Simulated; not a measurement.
# I2Os2Te4, a composed functional: a self-consistent calculation at fixed positions

Program: an electronic-structure code (development build), plane waves with its own PAW datasets. The cell is a known structure type with other elements put in, then strained and with its atoms displaced. It was generated, and needn't be a real material.

## Input

Lengths are in Å, energies in eV and positions fractional. Keys for the starting density, mixing and convergence are left out.

```yaml
crystal:
  lattice:
    - [-4.158372, 4.212743, 3.622865]
    - [4.08336, -4.280045, 3.613746]
    - [4.154804, 4.276477, -3.702473]
  atoms:
    - { symbol: I, position: [0.225874, 0.243491, 0.974135] }
    - { symbol: I, position: [0.768069, 0.756425, 0.001848] }
    - { symbol: Os, position: [0.78207, 0.28947, 0.493365] }
    - { symbol: Os, position: [0.235189, 0.738728, 0.484447] }
    - { symbol: Te, position: [0.683347, 0.180458, 0.858957] }
    - { symbol: Te, position: [0.204726, 0.367052, 0.503396] }
    - { symbol: Te, position: [0.301687, 0.818011, 0.098725] }
    - { symbol: Te, position: [0.817595, 0.69522, 0.542895] }
kpoints:
  mp_grid: { grid: [4, 4, 3], shift: [0.5, 0.0, 0.5] }
magnetization:
  spin_polarized: false
scf:
  occupations: { method: fermi_dirac, width: 0.0173 }
  lower_state_search: "off"
hamiltonian:
  pseudopotentials: { kind: paw }
  xc: { exchange: r2scan, correlation: pbe }
basis:
  ecutwfc: 500
```

## Result

- Free energy: -65816.2291 eV per cell, -8227.0286 eV per atom (its zero depends on the PAW datasets)
- Energy extrapolated to zero smearing: -65816.2253 eV per cell
- Valence electrons: 130
- k-points at the start of the run: 24
- Spin: not polarised

Electrons near each atom are the smooth valence density's integral over a sphere (radii in Å: I 1.40, Os 1.40, Te 1.40). The spheres may overlap, only waves up to 11 Å⁻¹ are summed, and the values aren't ionic charges.

| Atom | Electrons |
|---|---|
| I 1 | 15.02 |
| I 2 | 15.02 |
| Os 3 | 14.42 |
| Os 4 | 14.43 |
| Te 5 | 13.87 |
| Te 6 | 14.04 |
| Te 7 | 13.85 |
| Te 8 | 13.95 |

Long-wave Fourier components of the smooth valence density, as its integral over the cell times exp(-iG·r), in electrons:

| h k l | d, Å | Re | Im |
|---|---|---|---|
| 1 -1 0 | 5.915 | -8.43 | 0.60 |
| 0 0 1 | 5.908 | -5.11 | 6.81 |
| 0 1 -1 | 5.558 | 10.2 | -0.20 |
| 1 0 -1 | 5.494 | 1.93 | -0.97 |
| 1 0 0 | 5.456 | 7.16 | -1.25 |
| 0 1 0 | 5.379 | -5.30 | 3.03 |
| 1 -1 1 | 4.244 | 18.3 | 1.85 |
| 1 -1 -1 | 4.118 | 16.4 | -5.23 |
| 1 1 -1 | 3.617 | -1.46 | 1.47 |
| 0 1 -2 | 3.381 | -37.0 | 4.28 |
| 1 -2 1 | 3.356 | 19.3 | 3.63 |
| 2 -1 0 | 3.337 | 27.7 | 1.86 |
| 1 0 -2 | 3.334 | 21.0 | -3.76 |
| 2 -1 -1 | 3.314 | -21.5 | -3.49 |

This state isn't known to be the ground state.
